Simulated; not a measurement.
# BiRbF6, HSE06: a self-consistent calculation at fixed positions

Program: an electronic-structure code (development build), plane waves with its own PAW datasets. The cell is strained, with displaced atoms. It was generated, and needn't be a real material.

## Input

Lengths are in Å, energies in eV and positions fractional. Keys for the starting density, mixing and convergence are left out.

```yaml
crystal:
  lattice:
    - [3.850891, 2.171722, 2.684555]
    - [-3.862086, 2.223598, 2.657052]
    - [0.039329, -4.456093, 2.722246]
  atoms:
    - { symbol: Bi, position: [0.002785, 0.989924, 0.004992] }
    - { symbol: Rb, position: [0.516924, 0.511456, 0.499435] }
    - { symbol: F, position: [0.724493, 0.795759, 0.100198] }
    - { symbol: F, position: [0.095494, 0.726356, 0.786832] }
    - { symbol: F, position: [0.788398, 0.104263, 0.718285] }
    - { symbol: F, position: [0.285417, 0.231274, 0.912985] }
    - { symbol: F, position: [0.89753, 0.279864, 0.208538] }
    - { symbol: F, position: [0.216642, 0.891357, 0.298486] }
kpoints:
  mp_grid: { grid: [2, 2, 2], shift: [0, 0, 0] }
magnetization:
  spin_polarized: false
scf:
  occupations: { method: fermi_dirac }
hamiltonian:
  pseudopotentials: { kind: paw }
  xc: hse06
basis:
  ecutwfc: 420
```

## Result

The hybrid ran on the mesh above. Its free energy and density were then corrected to a 4×4×4 mesh, by adding the change that a PBE run showed between the two meshes.

- Free energy: -20518.4581 eV per cell, -2564.8073 eV per atom (its zero depends on the PAW datasets)
- Valence electrons: 66
- k-points at the start of the run: 8
- Spin: not polarised

Electrons near each atom are the smooth valence density's integral over a sphere (radii in Å: Bi 1.40, Rb 1.40, F 0.96). The spheres may overlap, only waves up to 11 Å⁻¹ are summed, and the values aren't ionic charges.

| Atom | Electrons |
|---|---|
| Bi 1 | 14.24 |
| Rb 2 | 7.44 |
| F 3 | 6.87 |
| F 4 | 6.85 |
| F 5 | 6.77 |
| F 6 | 6.77 |
| F 7 | 6.80 |
| F 8 | 6.77 |

Long-wave Fourier components of the smooth valence density, as its integral over the cell times exp(-iG·r), in electrons:

| h k l | d, Å | Re | Im |
|---|---|---|---|
| 0 0 1 | 5.170 | 15.4 | -0.60 |
| 0 1 0 | 5.124 | 15.4 | 1.05 |
| 1 0 0 | 5.119 | 15.7 | 0.77 |
| 0 1 -1 | 3.867 | 11.7 | -0.40 |
| 1 -1 0 | 3.856 | 12.2 | -0.52 |
| 1 0 -1 | 3.823 | 12.6 | -0.19 |
| 1 0 1 | 3.477 | 15.4 | -0.16 |
| 0 1 1 | 3.448 | 15.0 | -1.25 |
| 1 1 0 | 3.425 | 16.1 | 0.88 |
| 1 -1 1 | 3.113 | 11.7 | 0.41 |
| 1 -1 -1 | 3.069 | 11.1 | 0.33 |
| 1 1 -1 | 3.059 | 9.77 | 2.20 |
| 1 1 1 | 2.688 | -21.2 | 2.38 |
| 0 0 2 | 2.585 | -3.83 | -0.05 |

This state isn't known to be the ground state.
